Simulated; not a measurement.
# ErAl3, BLYP: a self-consistent calculation at fixed positions

Program: an electronic-structure code (development build), plane waves with its own PAW datasets. The cell is a known structure type with other elements put in, then strained and with its atoms displaced. It was generated, and needn't be a real material.

## Input

Lengths are in Å, energies in eV and positions fractional. Keys for the starting density, mixing and convergence are left out.

```yaml
crystal:
  lattice:
    - [4.098767, 0.051832, -0.022675]
    - [0.051832, 4.045374, 0.044783]
    - [-0.022675, 0.044783, 3.943986]
  atoms:
    - { symbol: Er, position: [0.045928, 0.962356, 0.996203] }
    - { symbol: Al, position: [0.02966, 0.484137, 0.43772] }
    - { symbol: Al, position: [0.483583, 0.970398, 0.538109] }
    - { symbol: Al, position: [0.556188, 0.595304, 0.030335] }
kpoints:
  mp_grid: { grid: [5, 5, 5], shift: [0.0, 0.5, 0.0] }
magnetization:
  spin_polarized: false
scf:
  occupations: { method: gaussian, width: 0.0119 }
  lower_state_search: "off"
hamiltonian:
  pseudopotentials: { kind: paw }
  xc: blyp
basis:
  ecutwfc: 420
```

## Result

- Free energy: -13729.1964 eV per cell, -3432.2991 eV per atom (its zero depends on the PAW datasets)
- Energy extrapolated to zero smearing: -13729.1953 eV per cell
- Valence electrons: 31
- k-points at the start of the run: 63
- Spin: not polarised

Electrons near each atom are the smooth valence density's integral over a sphere (radii in Å: Er 1.40, Al 1.40). The spheres may overlap, only waves up to 11 Å⁻¹ are summed, and the values aren't ionic charges.

| Atom | Electrons |
|---|---|
| Er 1 | 20.59 |
| Al 2 | 2.39 |
| Al 3 | 2.47 |
| Al 4 | 2.56 |

Long-wave Fourier components of the smooth valence density, as the integral over the cell of the density times exp(-iG·r), in electrons:

| h k l | d, Å | Re | Im |
|---|---|---|---|
| 1 0 0 | 4.098 | 15.4 | -4.90 |
| 0 1 0 | 4.044 | 15.7 | 4.97 |
| 0 0 1 | 3.943 | 15.9 | -0.03 |
| 1 1 0 | 2.916 | 13.5 | -1.32 |
| 1 0 -1 | 2.858 | 13.0 | -3.78 |
| 0 1 1 | 2.856 | 13.2 | 4.28 |
| 1 -1 0 | 2.842 | 11.7 | -6.75 |
| 1 0 1 | 2.825 | 13.1 | -3.60 |
| 0 1 -1 | 2.792 | 13.1 | 2.81 |
| 1 1 1 | 2.353 | 12.1 | -0.36 |
| 1 1 -1 | 2.336 | 11.9 | -0.94 |
| 1 -1 -1 | 2.332 | 10.3 | -6.21 |
| 1 -1 1 | 2.280 | 10.2 | -5.56 |
| 2 0 0 | 2.049 | 8.44 | -5.58 |

This state isn't known to be the ground state. Spin polarisation was switched off, and a magnetic state may lie much lower.
